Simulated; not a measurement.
# Ge2Au2Y2, PBE: a self-consistent calculation at fixed positions

Program: an electronic-structure code (development build), plane waves with its own PAW datasets. The cell is strained, with displaced atoms. It was generated, and needn't be a real material.

## Input

Lengths are in Å, energies in eV and positions fractional. Keys for the starting density, mixing and convergence are left out.

```yaml
crystal:
  lattice:
    - [2.160155, 3.736167, 0.005085]
    - [-2.16411, 3.73845, 0.020651]
    - [-0.025798, 0.024625, 7.212624]
  atoms:
    - { symbol: Ge, position: [0.378211, 0.30773, 0.802124] }
    - { symbol: Ge, position: [0.714186, 0.647728, 0.274666] }
    - { symbol: Au, position: [0.301818, 0.281811, 0.281501] }
    - { symbol: Au, position: [0.710119, 0.633669, 0.751874] }
    - { symbol: "Y", position: [0.938747, 0.014504, 0.009112] }
    - { symbol: "Y", position: [0.959993, 0.006856, 0.52176] }
kpoints:
  mp_grid: { grid: [5, 5, 3], shift: [0.0, 0.5, 0.5] }
magnetization:
  spin_polarized: false
scf:
  occupations: { method: fermi_dirac }
  lower_state_search: "off"
hamiltonian:
  pseudopotentials: { kind: paw }
  xc: pbe
basis:
  ecutwfc: 420
```

## Result

- Free energy: -42589.0653 eV per cell, -7098.1776 eV per atom (its zero depends on the PAW datasets)
- Energy extrapolated to zero smearing: -42589.0358 eV per cell
- Valence electrons: 88
- k-points at the start of the run: 38
- Spin: not polarised

Electrons near each atom are the smooth valence density's integral over a sphere (radii in Å: Ge 1.40, Au 1.40, Y 1.40). The spheres may overlap, only waves up to 11 Å⁻¹ are summed, and the values aren't ionic charges.

| Atom | Electrons |
|---|---|
| Ge 1 | 13.34 |
| Ge 2 | 13.49 |
| Au 3 | 18.21 |
| Au 4 | 18.18 |
| Y 5 | 9.04 |
| Y 6 | 8.97 |

Long-wave Fourier components of the smooth valence density, as the integral over the cell of the density times exp(-iG·r), in electrons:

| h k l | d, Å | Re | Im |
|---|---|---|---|
| 0 0 1 | 7.212 | -0.96 | 0.54 |
| 0 1 0 | 3.745 | -9.25 | -5.65 |
| 1 0 0 | 3.741 | -5.70 | 7.54 |
| 1 1 0 | 3.737 | -18.2 | 0.45 |
| 0 0 2 | 3.606 | -31.9 | 12.8 |
| 0 1 1 | 3.337 | -4.29 | -5.04 |
| 1 1 1 | 3.328 | 1.79 | 10.4 |
| 1 0 -1 | 3.325 | 6.12 | 2.89 |
| 1 0 1 | 3.317 | -9.12 | -4.01 |
| 0 1 -1 | 3.310 | 4.65 | 0.80 |
| 1 1 -1 | 3.309 | 1.72 | -3.50 |
| 0 1 2 | 2.610 | 31.2 | -5.30 |
| 1 1 2 | 2.604 | 25.9 | -3.17 |
| 1 0 -2 | 2.600 | 15.4 | 5.76 |

This state isn't known to be the ground state.
